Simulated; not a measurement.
# Rh5B4Eu2, RPBE: a self-consistent calculation at fixed positions

Program: an electronic-structure code (development build), plane waves with its own PAW datasets. The cell matches entry 1511735 of the Crystallography Open Database, at 1.014 times its volume per atom.

## Input

Lengths are in Å, energies in eV and positions fractional. Keys for the starting density, mixing and convergence are left out.

```yaml
crystal:
  lattice:
    - [0.0, 4.98089172, 5.64558001]
    - [2.75923515, 0.0, 5.64558001]
    - [2.75923515, 4.98089172, 0.0]
  atoms:
    - { symbol: Rh, position: [0.5, 0.5, 0.5] }
    - { symbol: B, position: [0.468, 0.792, 0.208] }
    - { symbol: B, position: [0.792, 0.468, 0.532] }
    - { symbol: B, position: [0.532, 0.208, 0.792] }
    - { symbol: B, position: [0.208, 0.532, 0.468] }
    - { symbol: Rh, position: [0.25, 0.25, 0.25] }
    - { symbol: Rh, position: [0.75, 0.75, 0.75] }
    - { symbol: Eu, position: [0.14271, 0.14271, 0.85729] }
    - { symbol: Eu, position: [0.85729, 0.85729, 0.14271] }
    - { symbol: Rh, position: [0.0, 0.0, 0.5] }
    - { symbol: Rh, position: [0.5, 0.5, 0.0] }
kpoints:
  mp_grid: { grid: [4, 4, 4], shift: [0.0, 0.5, 0.5] }
magnetization:
  spin_polarized: false
scf:
  occupations: { method: fermi_dirac, width: 0.0132 }
  lower_state_search: "off"
hamiltonian:
  pseudopotentials: { kind: paw }
  xc: rpbe
basis:
  ecutwfc: 420
```

## Result

- Free energy: -50227.7116 eV per cell, -4566.1556 eV per atom (its zero depends on the PAW datasets)
- Energy extrapolated to zero smearing: -50227.7020 eV per cell
- Valence electrons: 131
- k-points at the start of the run: 15
- Spin: not polarised

Electrons near each atom are the smooth valence density's integral over a sphere (radii in Å: Rh 1.40, B 1.15, Eu 1.40). The spheres may overlap, only waves up to 11 Å⁻¹ are summed, and the values aren't ionic charges.

| Atom | Electrons |
|---|---|
| Rh 1 | 16.55 |
| B 2 | 3.02 |
| B 3 | 3.02 |
| B 4 | 3.02 |
| B 5 | 3.02 |
| Rh 6 | 16.75 |
| Rh 7 | 16.75 |
| Eu 8 | 14.76 |
| Eu 9 | 14.76 |
| Rh 10 | 16.58 |
| Rh 11 | 16.58 |

Long-wave Fourier components of the smooth valence density, as its integral over the cell times exp(-iG·r), in electrons:

| h k l | d, Å | Re | Im |
|---|---|---|---|
| 1 1 0 | 5.646 | 8.03 | 0.00 |
| 1 0 1 | 4.981 | -20.0 | 0.00 |
| 0 0 1 | 4.439 | -0.84 | 0.00 |
| 0 1 0 | 4.439 | -0.84 | 0.00 |
| 1 0 0 | 4.439 | -0.84 | 0.00 |
| 1 1 1 | 4.439 | -0.84 | 0.00 |
| 0 1 -1 | 3.735 | 7.68 | 0.00 |
| 2 1 1 | 3.735 | 7.68 | 0.00 |
| 1 1 -1 | 2.968 | -25.5 | 0.00 |
| 1 2 0 | 2.968 | -25.5 | 0.00 |
| 2 1 0 | 2.968 | -25.5 | 0.00 |
| 2 2 1 | 2.968 | -25.5 | 0.00 |
| 2 2 0 | 2.823 | 29.3 | 0.00 |
| 0 1 1 | 2.759 | -7.44 | 0.00 |

A later search on this cell and these settings reached a state 11 meV per atom lower, so the state above isn't the ground state.
